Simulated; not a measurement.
# Hg2Pt4O8, r2SCAN: a self-consistent calculation at fixed positions

Program: an electronic-structure code (development build), plane waves with its own PAW datasets. The cell is a known structure type with other elements put in, then strained and with its atoms displaced. It was generated, and needn't be a real material.

## Input

Lengths are in Å, energies in eV and positions fractional. Keys for the starting density, mixing and convergence are left out.

```yaml
crystal:
  lattice:
    - [6.103117, -0.143496, -0.19268]
    - [-2.971024, 5.655268, -0.041185]
    - [-1.904894, -1.562419, 4.992801]
  atoms:
    - { symbol: Hg, position: [0.754899, 0.859876, 0.150178] }
    - { symbol: Hg, position: [0.255783, 0.139537, 0.855385] }
    - { symbol: Pt, position: [0.99429, 0.468421, 0.502227] }
    - { symbol: Pt, position: [0.493297, 0.999414, 0.484183] }
    - { symbol: Pt, position: [0.001504, 0.513089, 0.963182] }
    - { symbol: Pt, position: [0.480066, 0.487623, 0.49171] }
    - { symbol: O, position: [0.591338, 0.269063, 0.327586] }
    - { symbol: O, position: [0.393588, 0.714752, 0.640636] }
    - { symbol: O, position: [0.326956, 0.495015, 0.120086] }
    - { symbol: O, position: [0.662171, 0.506738, 0.88245] }
    - { symbol: O, position: [0.126851, 0.831704, 0.147156] }
    - { symbol: O, position: [0.843491, 0.165177, 0.819721] }
    - { symbol: O, position: [0.151498, 0.29645, 0.482171] }
    - { symbol: O, position: [0.858759, 0.730359, 0.508568] }
kpoints:
  mp_grid: { grid: [4, 4, 4], shift: [0.0, 0.0, 0.0] }
magnetization:
  spin_polarized: false
scf:
  occupations: { method: gaussian, width: 0.0111 }
  lower_state_search: "off"
hamiltonian:
  pseudopotentials: { kind: paw }
  xc: r2scan
basis:
  ecutwfc: 500
```

## Result

- Free energy: -82333.8080 eV per cell, -5880.9863 eV per atom (its zero depends on the PAW datasets)
- Energy extrapolated to zero smearing: -82333.8078 eV per cell
- Valence electrons: 160
- k-points at the start of the run: 36
- Spin: not polarised

Electrons near each atom are the smooth valence density's integral over a sphere (radii in Å: Hg 1.40, Pt 1.40, O 0.95). The spheres may overlap, only waves up to 11 Å⁻¹ are summed, and the values aren't ionic charges.

| Atom | Electrons |
|---|---|
| Hg 1 | 18.47 |
| Hg 2 | 18.43 |
| Pt 3 | 17.89 |
| Pt 4 | 17.56 |
| Pt 5 | 18.04 |
| Pt 6 | 18.06 |
| O 7 | 5.83 |
| O 8 | 5.81 |
| O 9 | 5.79 |
| O 10 | 5.76 |
| O 11 | 5.81 |
| O 12 | 5.78 |
| O 13 | 6.04 |
| O 14 | 5.66 |

Long-wave Fourier components of the smooth valence density, as its integral over the cell times exp(-iG·r), in electrons:

| h k l | d, Å | Re | Im |
|---|---|---|---|
| 1 -1 0 | 5.277 | 0.38 | 0.82 |
| 0 1 0 | 5.266 | -17.4 | -2.52 |
| 0 0 1 | 4.890 | -12.7 | 0.65 |
| 1 0 0 | 4.712 | -0.66 | -2.11 |
| 1 0 -1 | 4.662 | 8.96 | -3.19 |
| 0 1 -1 | 4.386 | -7.06 | 8.32 |
| 1 -1 -1 | 3.991 | 5.54 | -1.91 |
| 1 -1 1 | 3.284 | 16.4 | -8.69 |
| 1 -2 0 | 3.180 | 11.7 | -5.71 |
| 1 1 -1 | 3.141 | -23.9 | 3.06 |
| 0 1 1 | 3.104 | 22.2 | 0.28 |
| 2 -1 -1 | 2.990 | -34.9 | 4.45 |
| 2 -1 0 | 2.819 | -23.4 | 0.17 |
| 1 1 0 | 2.814 | -27.9 | 3.16 |

This state isn't known to be the ground state.
